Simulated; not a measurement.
# NaBr, r2SCAN: a self-consistent calculation at fixed positions

Program: an electronic-structure code (development build), plane waves with its own PAW datasets. The cell matches entry 1011315 of the Crystallography Open Database, at 0.991 times its volume per atom.

## Input

Lengths are in Å, energies in eV and positions fractional. Keys for the starting density, mixing and convergence are left out.

```yaml
crystal:
  lattice:
    - [0.0, 2.9716698, 2.9716698]
    - [2.9716698, 0.0, 2.9716698]
    - [2.9716698, 2.9716698, 0.0]
  atoms:
    - { symbol: Na, position: [0.0, 0.0, 0.0] }
    - { symbol: Br, position: [0.5, 0.5, 0.5] }
kpoints:
  mp_grid: { grid: [5, 5, 5], shift: [0.0, 0.0, 0.0] }
magnetization:
  spin_polarized: true
scf:
  occupations: { method: cold, width: 0.0526 }
hamiltonian:
  pseudopotentials: { kind: paw }
  xc: r2scan
basis:
  ecutwfc: 500
```

## Result

- Free energy: -4285.0865 eV per cell, -2142.5433 eV per atom (its zero depends on the PAW datasets)
- Energy extrapolated to zero smearing: -4285.0865 eV per cell
- Valence electrons: 16
- k-points at the start of the run: 10
- Spin: collinear, with every site's spin moment under 0.01 μB

Electrons near each atom are the smooth valence density's integral over a sphere (radii in Å: Na 1.40, Br 1.40). The spheres may overlap, only waves up to 11 Å⁻¹ are summed, and the values aren't ionic charges.

| Atom | Electrons |
|---|---|
| Na 1 | 8.22 |
| Br 2 | 6.15 |

Long-wave Fourier components of the smooth valence density, as its integral over the cell times exp(-iG·r), in electrons:

| h k l | d, Å | Re | Im |
|---|---|---|---|
| 0 0 1 | 3.431 | 3.35 | 0.00 |
| 0 1 0 | 3.431 | 3.35 | 0.00 |
| 1 0 0 | 3.431 | 3.35 | 0.00 |
| 1 1 1 | 3.431 | 3.35 | 0.00 |
| 0 1 1 | 2.972 | 9.47 | 0.00 |
| 1 0 1 | 2.972 | 9.47 | 0.00 |
| 1 1 0 | 2.972 | 9.47 | 0.00 |
| 0 1 -1 | 2.101 | 6.50 | 0.00 |
| 1 0 -1 | 2.101 | 6.50 | 0.00 |
| 1 1 2 | 2.101 | 6.50 | 0.00 |
| 1 2 1 | 2.101 | 6.50 | 0.00 |
| 1 -1 0 | 2.101 | 6.50 | 0.00 |
| 2 1 1 | 2.101 | 6.50 | 0.00 |
| 0 1 2 | 1.792 | 4.58 | 0.00 |

This state isn't known to be the ground state.
